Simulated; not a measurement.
# Na3AlC6, a composed functional: a self-consistent calculation at fixed positions

Program: an electronic-structure code (development build), plane waves with its own PAW datasets. The cell is a known structure type with other elements put in, then strained and with its atoms displaced. It was generated, and needn't be a real material.

## Input

Lengths are in Å, energies in eV and positions fractional. Keys for the starting density, mixing and convergence are left out.

```yaml
crystal:
  lattice:
    - [-0.074428, 3.574767, 3.564045]
    - [3.711304, -0.063622, 3.553239]
    - [3.749441, 3.602099, -0.101759]
  atoms:
    - { symbol: Na, position: [0.003541, 0.986066, 0.009556] }
    - { symbol: Na, position: [0.240123, 0.258103, 0.259022] }
    - { symbol: Na, position: [0.751793, 0.754705, 0.749499] }
    - { symbol: Al, position: [0.502532, 0.495784, 0.495211] }
    - { symbol: C, position: [0.273056, 0.287703, 0.711593] }
    - { symbol: C, position: [0.724015, 0.716544, 0.274957] }
    - { symbol: C, position: [0.709127, 0.2622, 0.297939] }
    - { symbol: C, position: [0.279446, 0.697293, 0.729079] }
    - { symbol: C, position: [0.285087, 0.717799, 0.288258] }
    - { symbol: C, position: [0.739003, 0.276039, 0.720465] }
kpoints:
  mp_grid: { grid: [4, 4, 4], shift: [0.0, 0.0, 0.0] }
magnetization:
  spin_polarized: false
scf:
  occupations: { method: fermi_dirac }
  lower_state_search: "off"
hamiltonian:
  pseudopotentials: { kind: paw }
  xc: { exchange: b88, correlation: vwn5 }
basis:
  ecutwfc: 420
```

## Result

- Free energy: -6558.7343 eV per cell, -655.8734 eV per atom (its zero depends on the PAW datasets)
- Energy extrapolated to zero smearing: -6558.6381 eV per cell
- Valence electrons: 54
- k-points at the start of the run: 36
- Spin: not polarised

Electrons near each atom are the smooth valence density's integral over a sphere (radii in Å: Na 1.40, Al 1.40, C 1.06). The spheres may overlap, only waves up to 11 Å⁻¹ are summed, and the values aren't ionic charges.

| Atom | Electrons |
|---|---|
| Na 1 | 9.75 |
| Na 2 | 8.52 |
| Na 3 | 8.51 |
| Al 4 | 7.68 |
| C 5 | 3.67 |
| C 6 | 3.66 |
| C 7 | 3.63 |
| C 8 | 3.62 |
| C 9 | 3.72 |
| C 10 | 3.59 |

Long-wave Fourier components of the smooth valence density, as its integral over the cell times exp(-iG·r), in electrons:

| h k l | d, Å | Re | Im |
|---|---|---|---|
| 0 0 1 | 4.295 | 1.89 | -0.43 |
| 1 0 0 | 4.249 | 3.60 | -0.11 |
| 0 1 0 | 4.237 | 2.31 | 0.48 |
| 1 1 1 | 4.138 | 2.95 | -0.08 |
| 0 1 1 | 3.766 | 0.33 | 1.16 |
| 1 1 0 | 3.607 | -0.07 | 1.32 |
| 1 0 -1 | 2.646 | 16.0 | 0.34 |
| 1 -1 0 | 2.623 | 15.9 | 0.89 |
| 1 1 2 | 2.596 | 15.8 | -0.38 |
| 0 1 -1 | 2.588 | 15.7 | 1.60 |
| 1 2 1 | 2.566 | 15.8 | -1.49 |
| 2 1 1 | 2.523 | 15.5 | 0.55 |
| 1 -1 -1 | 2.274 | 5.85 | -0.41 |
| 0 1 2 | 2.272 | 7.02 | -0.36 |

This state isn't known to be the ground state.
